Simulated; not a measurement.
# Se6Ge2Ag2, PBEsol with spin-orbit coupling: a self-consistent calculation at fixed positions

Program: an electronic-structure code (development build), plane waves with its own PAW datasets. The cell is a known structure type with other elements put in, at an estimated volume. It was generated, and needn't be a real material.

## Input

Lengths are in Å, energies in eV and positions fractional. Keys for the starting density, mixing and convergence are left out.

```yaml
crystal:
  lattice:
    - [5.946234, 3.71202, 0.0]
    - [5.946234, -3.71202, 0.0]
    - [1.665338, -3.71202, -5.71493]
  atoms:
    - { symbol: Se, position: [0.1818, 0.1349, 0.0469] }
    - { symbol: Se, position: [0.8182, 0.8651, 0.9531] }
    - { symbol: Ge, position: [0.3455, 0.937, 0.4085] }
    - { symbol: Ge, position: [0.6545, 0.063, 0.5915] }
    - { symbol: Se, position: [0.279, 0.221, 0.5] }
    - { symbol: Se, position: [0.721, 0.779, 0.5] }
    - { symbol: Se, position: [0.2905, 0.6485, 0.642] }
    - { symbol: Se, position: [0.7095, 0.3515, 0.358] }
    - { symbol: Ag, position: [0.2715, 0.7285, 0.0] }
    - { symbol: Ag, position: [0.7285, 0.2715, 0.0] }
kpoints:
  mp_grid: { grid: [3, 4, 3], shift: [0.0, 0.5, 0.5] }
magnetization:
  noncollinear: true
  spin_orbit: true
scf:
  occupations: { method: fermi_dirac, width: 0.0271 }
hamiltonian:
  pseudopotentials: { kind: paw_fr }
  xc: pbesol
basis:
  ecutwfc: 420
```

## Result

- Free energy: -56100.2919 eV per cell, -5610.0292 eV per atom (its zero depends on the PAW datasets)
- Energy extrapolated to zero smearing: -56100.2778 eV per cell
- Valence electrons: 162
- k-points at the start of the run: 18
- Spin: spinor wavefunctions, with every site's spin moment under 0.01 μB

Electrons near each atom are the smooth valence density's integral over a sphere (radii in Å: Se 1.40, Ge 1.40, Ag 1.40). The spheres may overlap, only waves up to 11 Å⁻¹ are summed, and the values aren't ionic charges.

| Atom | Electrons |
|---|---|
| Se 1 | 15.14 |
| Se 2 | 15.14 |
| Ge 3 | 13.96 |
| Ge 4 | 13.96 |
| Se 5 | 15.18 |
| Se 6 | 15.18 |
| Se 7 | 15.11 |
| Se 8 | 15.11 |
| Ag 9 | 17.83 |
| Ag 10 | 17.83 |

Long-wave Fourier components of the smooth valence density, as its integral over the cell times exp(-iG·r), in electrons:

| h k l | d, Å | Re | Im |
|---|---|---|---|
| 0 1 1 | 5.854 | -19.0 | 0.00 |
| 1 0 0 | 5.854 | -19.0 | 0.00 |
| 0 0 1 | 5.715 | -6.11 | 0.00 |
| 1 1 0 | 5.709 | 14.9 | 0.00 |
| 0 1 0 | 5.146 | 24.5 | 0.00 |
| 1 0 -1 | 5.146 | 24.5 | 0.00 |
| 1 1 1 | 4.759 | 9.09 | 0.00 |
| 1 -1 -1 | 3.712 | 19.7 | 0.00 |
| 1 1 -1 | 3.570 | 56.8 | 0.00 |
| 0 1 2 | 3.495 | 25.9 | 0.00 |
| 1 0 1 | 3.495 | 25.9 | 0.00 |
| 1 2 1 | 3.493 | -34.5 | 0.00 |
| 2 1 0 | 3.493 | -34.5 | 0.00 |
| 1 -1 0 | 3.113 | -13.4 | 0.00 |

This state isn't known to be the ground state.
